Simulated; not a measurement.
# Al2HgSe4, r2SCAN: a self-consistent calculation at fixed positions

Program: an electronic-structure code (development build), plane waves with its own PAW datasets. The cell is strained, with displaced atoms. It was generated, and needn't be a real material.

## Input

Lengths are in Å, energies in eV and positions fractional. Keys for the starting density, mixing and convergence are left out.

```yaml
crystal:
  lattice:
    - [-0.039748, 5.807757, -0.144043]
    - [5.670368, -0.039748, 0.036347]
    - [2.781115, 3.019518, -5.685319]
  atoms:
    - { symbol: Al, position: [0.775248, 0.300407, 0.530421] }
    - { symbol: Hg, position: [0.963318, 0.005252, 0.006613] }
    - { symbol: Se, position: [0.3978, 0.512387, 0.699274] }
    - { symbol: Se, position: [0.635066, 0.110705, 0.275749] }
    - { symbol: Se, position: [0.89999, 0.817922, 0.766038] }
    - { symbol: Se, position: [0.155303, 0.610955, 0.281267] }
    - { symbol: Al, position: [0.527929, 0.517605, 0.971523] }
kpoints:
  mp_grid: { grid: [4, 4, 3], shift: [0.5, 0.0, 0.0] }
magnetization:
  spin_polarized: false
scf:
  occupations: { method: fermi_dirac }
  lower_state_search: "off"
hamiltonian:
  pseudopotentials: { kind: paw }
  xc: r2scan
total_charge: -2
basis:
  ecutwfc: 500
```

## Result

- Free energy: -36807.6878 eV per cell, -5258.2411 eV per atom (its zero depends on the PAW datasets)
- Energy extrapolated to zero smearing: -36807.6352 eV per cell
- Valence electrons: 92
- k-points at the start of the run: 24
- Spin: not polarised

Electrons near each atom are the smooth valence density's integral over a sphere (radii in Å: Al 1.40, Hg 1.40, Se 1.40). The spheres may overlap, only waves up to 11 Å⁻¹ are summed, and the values aren't ionic charges.

| Atom | Electrons |
|---|---|
| Al 1 | 2.16 |
| Hg 2 | 18.92 |
| Se 3 | 15.20 |
| Se 4 | 15.30 |
| Se 5 | 15.37 |
| Se 6 | 15.26 |
| Al 7 | 2.37 |

Long-wave Fourier components of the smooth valence density, as its integral over the cell times exp(-iG·r), in electrons:

| h k l | d, Å | Re | Im |
|---|---|---|---|
| 0 0 1 | 5.626 | 9.14 | -0.24 |
| 1 0 1 | 5.262 | 17.7 | 7.63 |
| 0 1 0 | 5.088 | 6.55 | 11.7 |
| 1 0 0 | 5.058 | 13.6 | 4.46 |
| 0 1 1 | 5.039 | 7.47 | -6.83 |
| 1 -1 0 | 4.083 | 10.4 | 11.3 |
| 1 1 1 | 4.028 | 17.5 | 4.21 |
| 1 -1 1 | 3.374 | 20.4 | 40.2 |
| 1 1 2 | 3.315 | 1.38 | -42.8 |
| 1 -1 -1 | 3.239 | 12.9 | -40.0 |
| 1 1 0 | 3.237 | 22.3 | 42.3 |
| 1 0 2 | 3.222 | 7.96 | 9.15 |
| 0 1 -1 | 3.146 | 27.8 | 7.39 |
| 0 1 2 | 3.111 | 14.2 | -5.50 |

This state isn't known to be the ground state.
